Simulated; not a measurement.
# SrGa2, PBE: a self-consistent calculation at fixed positions

Program: an electronic-structure code (development build), plane waves with its own PAW datasets. The cell is a known structure type with other elements put in, then strained and with its atoms displaced. It was generated, and needn't be a real material.

## Input

Lengths are in Å, energies in eV and positions fractional. Keys for the starting density, mixing and convergence are left out.

```yaml
crystal:
  lattice:
    - [4.148117, 0.06369, 0.037292]
    - [-2.018901, 3.683775, 0.016818]
    - [0.036533, 0.040117, 4.242025]
  atoms:
    - { symbol: Sr, position: [0.981985, 0.988709, 0.020493] }
    - { symbol: Ga, position: [0.333596, 0.667493, 0.495344] }
    - { symbol: Ga, position: [0.667541, 0.346926, 0.501573] }
kpoints:
  mp_grid: { grid: [5, 5, 4], shift: [0.5, 0.5, 0.5] }
magnetization:
  spin_polarized: false
scf:
  occupations: { method: fermi_dirac }
  lower_state_search: "off"
hamiltonian:
  pseudopotentials: { kind: paw }
  xc: pbe
basis:
  ecutwfc: 420
```

## Result

- Free energy: -11111.3215 eV per cell, -3703.7738 eV per atom (its zero depends on the PAW datasets)
- Energy extrapolated to zero smearing: -11111.2922 eV per cell
- Valence electrons: 36
- k-points at the start of the run: 50
- Spin: not polarised

Electrons near each atom are the smooth valence density's integral over a sphere (radii in Å: Sr 1.40, Ga 1.40). The spheres may overlap, only waves up to 11 Å⁻¹ are summed, and the values aren't ionic charges.

| Atom | Electrons |
|---|---|
| Sr 1 | 8.15 |
| Ga 2 | 12.35 |
| Ga 3 | 12.34 |

Long-wave Fourier components of the smooth valence density, as its integral over the cell times exp(-iG·r), in electrons:

| h k l | d, Å | Re | Im |
|---|---|---|---|
| 0 0 1 | 4.241 | -14.9 | -1.05 |
| 0 1 0 | 3.714 | -5.08 | 0.91 |
| 1 0 0 | 3.667 | -4.38 | 0.69 |
| 1 -1 0 | 3.575 | -3.69 | -0.15 |
| 0 1 1 | 2.820 | 13.9 | -0.60 |
| 1 0 1 | 2.808 | 12.7 | -0.02 |
| 0 1 -1 | 2.769 | 13.1 | 0.32 |
| 1 -1 1 | 2.741 | 12.4 | 0.08 |
| 1 0 -1 | 2.741 | 12.9 | 0.85 |
| 1 -1 -1 | 2.726 | 11.8 | 0.93 |
| 1 1 0 | 2.154 | 17.2 | -0.21 |
| 0 0 2 | 2.120 | 17.0 | -0.38 |
| 1 -2 0 | 2.098 | 16.7 | 1.16 |
| 2 -1 0 | 2.073 | 16.6 | 0.93 |

This state isn't known to be the ground state.
